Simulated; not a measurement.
# Mn2EuGa2, PBE: a self-consistent calculation at fixed positions

Program: an electronic-structure code (development build), plane waves with its own PAW datasets. The cell is a known structure type with other elements put in, at an estimated volume. It was generated, and needn't be a real material.

## Input

Lengths are in Å, energies in eV and positions fractional. Keys for the starting density, mixing and convergence are left out.

```yaml
crystal:
  lattice:
    - [0.0, 4.078814, 0.0]
    - [4.078814, 0.0, 0.0]
    - [2.039407, 2.039407, -5.437029]
  symmetry: { detect: false, time_reversal: true }
  atoms:
    - { symbol: Mn, position: [0.75, 0.25, 0.5], spin: 4.5 }
    - { symbol: Mn, position: [0.25, 0.75, 0.5], spin: 4.5 }
    - { symbol: Eu, position: [0.0, 0.0, 0.0], spin: 7.0 }
    - { symbol: Ga, position: [0.375, 0.375, 0.25] }
    - { symbol: Ga, position: [0.625, 0.625, 0.75] }
kpoints:
  mp_grid: { grid: [5, 5, 4], shift: [0.5, 0.5, 0.5] }
magnetization:
  spin_polarized: true
  magnetic_field: -27.14
scf:
  occupations: { method: fermi_dirac }
  lower_state_search: standard
hamiltonian:
  pseudopotentials: { kind: paw }
  xc: pbe
basis:
  ecutwfc: 420
```

## Result

- Free energy: -24131.0691 eV per cell, -4826.2138 eV per atom (its zero depends on the PAW datasets)
- Energy extrapolated to zero smearing: -24130.9693 eV per cell
- Valence electrons: 73
- k-points at the start of the run: 50
- Spin: collinear
- Total spin moment of the cell: about -1.8 μB

Electrons near each atom are the smooth valence density's integral over a sphere (radii in Å: Mn 1.40, Eu 1.40, Ga 1.40). The spheres may overlap, only waves up to 11 Å⁻¹ are summed, and the values aren't ionic charges. The spin moments are the program's own, from other spheres that don't overlap.

| Atom | Electrons | Spin moment, μB |
|---|---|---|
| Mn 1 | 14.47 | 2.62 |
| Mn 2 | 14.47 | 2.62 |
| Eu 3 | 14.84 | -6.72 |
| Ga 4 | 12.36 | -0.07 |
| Ga 5 | 12.36 | -0.07 |

Long-wave Fourier components of the smooth valence density, as its integral over the cell times exp(-iG·r), in electrons:

| h k l | d, Å | Re | Im |
|---|---|---|---|
| 0 0 1 | 5.437 | -12.7 | 0.00 |
| 0 1 0 | 3.819 | -2.83 | 0.00 |
| 0 1 1 | 3.819 | -2.83 | 0.00 |
| 1 0 0 | 3.819 | -2.83 | 0.00 |
| 1 0 1 | 3.819 | -2.83 | 0.00 |
| 1 1 1 | 2.884 | 6.89 | 0.00 |
| 1 -1 0 | 2.884 | 6.89 | 0.00 |
| 0 0 2 | 2.719 | 11.0 | 0.00 |
| 0 1 2 | 2.709 | 20.9 | 0.00 |
| 0 1 -1 | 2.709 | 20.9 | 0.00 |
| 1 0 2 | 2.709 | 20.9 | 0.00 |
| 1 0 -1 | 2.709 | 20.9 | 0.00 |
| 1 1 0 | 2.548 | 26.7 | 0.00 |
| 1 1 2 | 2.548 | 26.7 | 0.00 |

This state isn't known to be the ground state.
